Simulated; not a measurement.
# LiV2O6Cl, BLYP: a self-consistent calculation at fixed positions

Program: an electronic-structure code (development build), plane waves with its own PAW datasets. The cell is a known structure type with other elements put in, at an estimated volume. It was generated, and needn't be a real material.

## Input

Lengths are in Å, energies in eV and positions fractional. Keys for the starting density, mixing and convergence are left out.

```yaml
crystal:
  lattice:
    - [5.093826, 0.0, 0.0]
    - [-2.546913, 4.411386, 0.0]
    - [0.0, 0.0, 7.147985]
  atoms:
    - { symbol: Li, position: [0.0, 0.0, 0.0] }
    - { symbol: V, position: [0.3333, 0.6667, 0.0] }
    - { symbol: V, position: [0.6667, 0.3333, 0.0] }
    - { symbol: O, position: [0.0, 0.63615, 0.1334] }
    - { symbol: O, position: [0.36385, 0.36385, 0.1334] }
    - { symbol: O, position: [0.63615, 0.0, 0.1334] }
    - { symbol: O, position: [0.36385, 0.0, 0.8666] }
    - { symbol: O, position: [0.63615, 0.63615, 0.8666] }
    - { symbol: O, position: [0.0, 0.36385, 0.8666] }
    - { symbol: Cl, position: [0.0, 0.0, 0.5] }
kpoints:
  mp_grid: { grid: [4, 4, 3], shift: [0.0, 0.0, 0.0] }
magnetization:
  spin_polarized: false
scf:
  occupations: { method: cold, width: 0.2328 }
  lower_state_search: "off"
hamiltonian:
  pseudopotentials: { kind: paw }
  xc: blyp
basis:
  ecutwfc: 420
```

## Result

- Free energy: -10545.2865 eV per cell, -1054.5286 eV per atom (its zero depends on the PAW datasets)
- Energy extrapolated to zero smearing: -10545.3023 eV per cell
- Valence electrons: 72
- k-points at the start of the run: 17
- Spin: not polarised

Electrons near each atom are the smooth valence density's integral over a sphere (radii in Å: Li 1.40, V 1.40, O 0.95, Cl 1.28). The spheres may overlap, only waves up to 11 Å⁻¹ are summed, and the values aren't ionic charges.

| Atom | Electrons |
|---|---|
| Li 1 | 3.43 |
| V 2 | 13.74 |
| V 3 | 13.74 |
| O 4 | 5.64 |
| O 5 | 5.63 |
| O 6 | 5.64 |
| O 7 | 5.64 |
| O 8 | 5.63 |
| O 9 | 5.64 |
| Cl 10 | 5.79 |

Long-wave Fourier components of the smooth valence density, as its integral over the cell times exp(-iG·r), in electrons:

| h k l | d, Å | Re | Im |
|---|---|---|---|
| 0 0 1 | 7.148 | 42.5 | 0.00 |
| 0 1 0 | 4.411 | -6.10 | 0.00 |
| 1 0 0 | 4.411 | -6.10 | 0.00 |
| 1 -1 0 | 4.411 | -6.11 | 0.00 |
| 0 1 1 | 3.754 | -13.6 | 0.00 |
| 0 1 -1 | 3.754 | -13.6 | 0.00 |
| 1 0 1 | 3.754 | -13.6 | 0.00 |
| 1 0 -1 | 3.754 | -13.6 | 0.00 |
| 1 -1 1 | 3.754 | -13.7 | 0.00 |
| 1 -1 -1 | 3.754 | -13.7 | 0.00 |
| 0 0 2 | 3.574 | 21.3 | 0.00 |
| 0 1 2 | 2.777 | -2.60 | 0.00 |
| 0 1 -2 | 2.777 | -2.60 | 0.00 |
| 1 0 2 | 2.777 | -2.60 | 0.00 |

This state isn't known to be the ground state.
